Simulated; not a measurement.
# KF3CoO3ZrCa, PBE +U: a self-consistent calculation at fixed positions

Program: an electronic-structure code (development build), plane waves with its own PAW datasets. The cell is a stack of two films. It was generated, and needn't be a real material.

## Input

Lengths are in Å, energies in eV and positions fractional. Keys for the starting density, mixing and convergence are left out.

```yaml
crystal:
  lattice:
    - [4.085238, -0.043426, -0.018566]
    - [-0.043426, 4.099281, -0.007443]
    - [-0.04204, -0.016854, 8.914705]
  atoms:
    - { symbol: K, position: [0.582287, 0.138781, 0.128967] }
    - { symbol: F, position: [0.594186, 0.643077, 0.341529] }
    - { symbol: F, position: [0.077854, 0.194154, 0.333737] }
    - { symbol: F, position: [0.131959, 0.674522, 0.094412] }
    - { symbol: Co, position: [0.050541, 0.704519, 0.336932] }
    - { symbol: O, position: [0.251569, 0.03254, 0.846773] }
    - { symbol: O, position: [0.272711, 0.555857, 0.624544] }
    - { symbol: O, position: [0.705016, 0.530291, 0.836552] }
    - { symbol: Zr, position: [0.238659, 0.528538, 0.834028] }
    - { symbol: Ca, position: [0.689366, 0.072404, 0.594827] }
kpoints:
  mp_grid: { grid: [5, 5, 2], shift: [0.5, 0.5, 0.0] }
magnetization:
  spin_polarized: true
scf:
  occupations: { method: fermi_dirac }
hamiltonian:
  pseudopotentials: { kind: paw }
  xc: pbe
  hubbard:
    projectors: all-electron-ortho-atomic
    sites: [{ species: Co, l: d, u: 2.57, j: 0.58 }]
basis:
  ecutwfc: 420
```

## Result

- Free energy: -16799.7513 eV per cell, -1679.9751 eV per atom (its zero depends on the PAW datasets)
- Energy extrapolated to zero smearing: -16799.7217 eV per cell
- Valence electrons: 87
- k-points at the start of the run: 26
- Spin: collinear
- Total spin moment of the cell: about 2.9 μB

Electrons near each atom are the smooth valence density's integral over a sphere (radii in Å: K 1.40, F 0.96, Co 1.39, O 0.95, Zr 1.40, Ca 1.40). The spheres may overlap, only waves up to 11 Å⁻¹ are summed, and the values aren't ionic charges. The spin moments are the program's own, from other spheres that don't overlap.

| Atom | Electrons | Spin moment, μB |
|---|---|---|
| K 1 | 7.86 | 0.00 |
| F 2 | 6.73 | 0.06 |
| F 3 | 6.72 | 0.05 |
| F 4 | 6.69 | 0.04 |
| Co 5 | 16.34 | 2.37 |
| O 6 | 5.71 | 0.00 |
| O 7 | 5.69 | 0.03 |
| O 8 | 5.74 | 0.01 |
| Zr 9 | 10.88 | 0.00 |
| Ca 10 | 8.24 | 0.00 |

Eigenvalues of the Hubbard occupation matrices (spin up; spin down):

- Co 5 3d: 0.99 0.99 1.00 1.00 1.00; 0.09 0.10 0.18 0.99 0.99

Long-wave Fourier components of the smooth valence density, as its integral over the cell times exp(-iG·r), in electrons:

| h k l | d, Å | Re | Im |
|---|---|---|---|
| 0 0 1 | 8.914 | -3.91 | -6.76 |
| 0 0 2 | 4.457 | -16.2 | 16.5 |
| 0 1 0 | 4.099 | -10.9 | 13.3 |
| 1 0 0 | 4.084 | 8.04 | -12.1 |
| 0 1 -1 | 3.729 | -10.5 | -0.47 |
| 1 0 -1 | 3.726 | -7.63 | 7.48 |
| 0 1 1 | 3.718 | 7.89 | -6.56 |
| 1 0 1 | 3.700 | -2.03 | -17.8 |
| 1 0 -2 | 3.025 | -12.1 | -8.80 |
| 0 1 -2 | 3.023 | 17.1 | 6.60 |
| 0 1 2 | 3.011 | -4.67 | -14.8 |
| 1 0 2 | 2.997 | 2.65 | 17.8 |
| 0 0 3 | 2.971 | 7.77 | -0.24 |
| 1 -1 0 | 2.924 | -11.1 | -2.86 |

This state isn't known to be the ground state.
